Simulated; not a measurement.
# I2Ba2H2, PBE: a self-consistent calculation at fixed positions

Program: an electronic-structure code (development build), plane waves with its own PAW datasets. The cell matches entry 1534963 of the Crystallography Open Database, at 1.042 times its volume per atom.

## Input

Lengths are in Å, energies in eV and positions fractional. Keys for the starting density, mixing and convergence are left out.

```yaml
crystal:
  lattice:
    - [4.781262, 0.0, 0.0]
    - [0.0, 4.781262, 0.0]
    - [0.0, 0.0, 7.859276]
  atoms:
    - { symbol: I, position: [0.25, 0.25, 0.6578] }
    - { symbol: I, position: [0.75, 0.75, 0.3422] }
    - { symbol: Ba, position: [0.25, 0.25, 0.1767] }
    - { symbol: Ba, position: [0.75, 0.75, 0.8233] }
    - { symbol: H, position: [0.75, 0.25, 0.0] }
    - { symbol: H, position: [0.25, 0.75, 0.0] }
kpoints:
  mp_grid: { grid: [4, 4, 3], shift: [0.5, 0.5, 0.5] }
magnetization:
  spin_polarized: false
scf:
  occupations: { method: fermi_dirac }
  lower_state_search: "off"
hamiltonian:
  pseudopotentials: { kind: paw }
  xc: pbe
basis:
  ecutwfc: 420
```

## Result

- Free energy: -26964.0573 eV per cell, -4494.0095 eV per atom (its zero depends on the PAW datasets)
- Energy extrapolated to zero smearing: -26964.0573 eV per cell
- Valence electrons: 56
- k-points at the start of the run: 6
- Spin: not polarised

Electrons near each atom are the smooth valence density's integral over a sphere (radii in Å: I 1.40, Ba 1.40, H 0.66). The spheres may overlap, only waves up to 11 Å⁻¹ are summed, and the values aren't ionic charges.

| Atom | Electrons |
|---|---|
| I 1 | 15.14 |
| I 2 | 15.14 |
| Ba 3 | 7.32 |
| Ba 4 | 7.32 |
| H 5 | 0.62 |
| H 6 | 0.62 |

Long-wave Fourier components of the smooth valence density, as its integral over the cell times exp(-iG·r), in electrons:

| h k l | d, Å | Re | Im |
|---|---|---|---|
| 0 0 1 | 7.859 | -7.74 | 0.00 |
| 0 1 1 | 4.085 | 11.7 | 0.00 |
| 0 1 -1 | 4.085 | -11.7 | 0.00 |
| 1 0 1 | 4.085 | 11.7 | 0.00 |
| 1 0 -1 | 4.085 | -11.7 | 0.00 |
| 0 0 2 | 3.930 | -14.1 | 0.00 |
| 1 1 0 | 3.381 | -28.8 | 0.00 |
| 1 -1 0 | 3.381 | 28.8 | 0.00 |
| 1 1 1 | 3.106 | 9.87 | 0.00 |
| 1 1 -1 | 3.106 | 9.87 | 0.00 |
| 1 -1 1 | 3.106 | -9.87 | 0.00 |
| 1 -1 -1 | 3.106 | -9.87 | 0.00 |
| 0 1 2 | 3.036 | -24.3 | 0.00 |
| 0 1 -2 | 3.036 | 24.3 | 0.00 |

This state isn't known to be the ground state.
